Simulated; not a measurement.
# Ir, r2SCAN: a self-consistent calculation at fixed positions

Program: an electronic-structure code (development build), plane waves with its own PAW datasets. The system is an isolated atom, molecule or cluster in a periodic box.

## Input

Lengths are in Å, energies in eV and positions fractional. Keys for the starting density, mixing and convergence are left out.

```yaml
crystal:
  lattice:
    - [11.69851, 0.0, 0.0]
    - [0.0, 8.951616, 0.0]
    - [0.0, 0.0, 10.672201]
  atoms:
    - { symbol: Ir, position: [0.862028, 0.783566, 0.194856] }
kpoints:
  mp_grid: { grid: [1, 1, 1], shift: [0.0, 0.0, 0.0] }
magnetization:
  spin_polarized: false
scf:
  occupations: { method: fermi_dirac }
  lower_state_search: "off"
hamiltonian:
  pseudopotentials: { kind: paw }
  xc: r2scan
basis:
  ecutwfc: 500
```

## Result

- Free energy: -11939.5866 eV per cell, -11939.5866 eV per atom (its zero depends on the PAW datasets)
- Energy extrapolated to zero smearing: -11939.2592 eV per cell
- Valence electrons: 17
- k-points at the start of the run: 1
- Spin: not polarised

Electrons near each atom are the smooth valence density's integral over a sphere (radii in Å: Ir 1.40). The spheres may overlap, only waves up to 11 Å⁻¹ are summed, and the values aren't ionic charges.

| Atom | Electrons |
|---|---|
| Ir 1 | 15.32 |

Long-wave Fourier components of the smooth valence density, as its integral over the cell times exp(-iG·r), in electrons:

| h k l | d, Å | Re | Im |
|---|---|---|---|
| 1 0 0 | 11.698 | 10.6 | 12.4 |
| 0 0 1 | 10.672 | 5.50 | -15.2 |
| 0 1 0 | 8.952 | 3.32 | 15.5 |
| 1 0 1 | 7.884 | 14.6 | -5.44 |
| 1 0 -1 | 7.884 | -7.74 | 13.5 |
| 1 1 0 | 7.109 | -9.30 | 12.1 |
| 1 -1 0 | 7.109 | 13.4 | -7.22 |
| 0 1 1 | 6.858 | 15.0 | 2.05 |
| 0 1 -1 | 6.858 | -12.8 | 8.01 |
| 1 1 1 | 5.917 | 7.85 | 12.3 |
| 1 1 -1 | 5.917 | -13.9 | -4.44 |
| 1 -1 1 | 5.917 | -2.13 | -14.4 |
| 1 -1 -1 | 5.917 | 10.9 | 9.74 |
| 2 0 0 | 5.849 | -2.36 | 14.3 |

A later search on this cell and these settings reached a state 14 meV per atom lower, so the state above isn't the ground state.
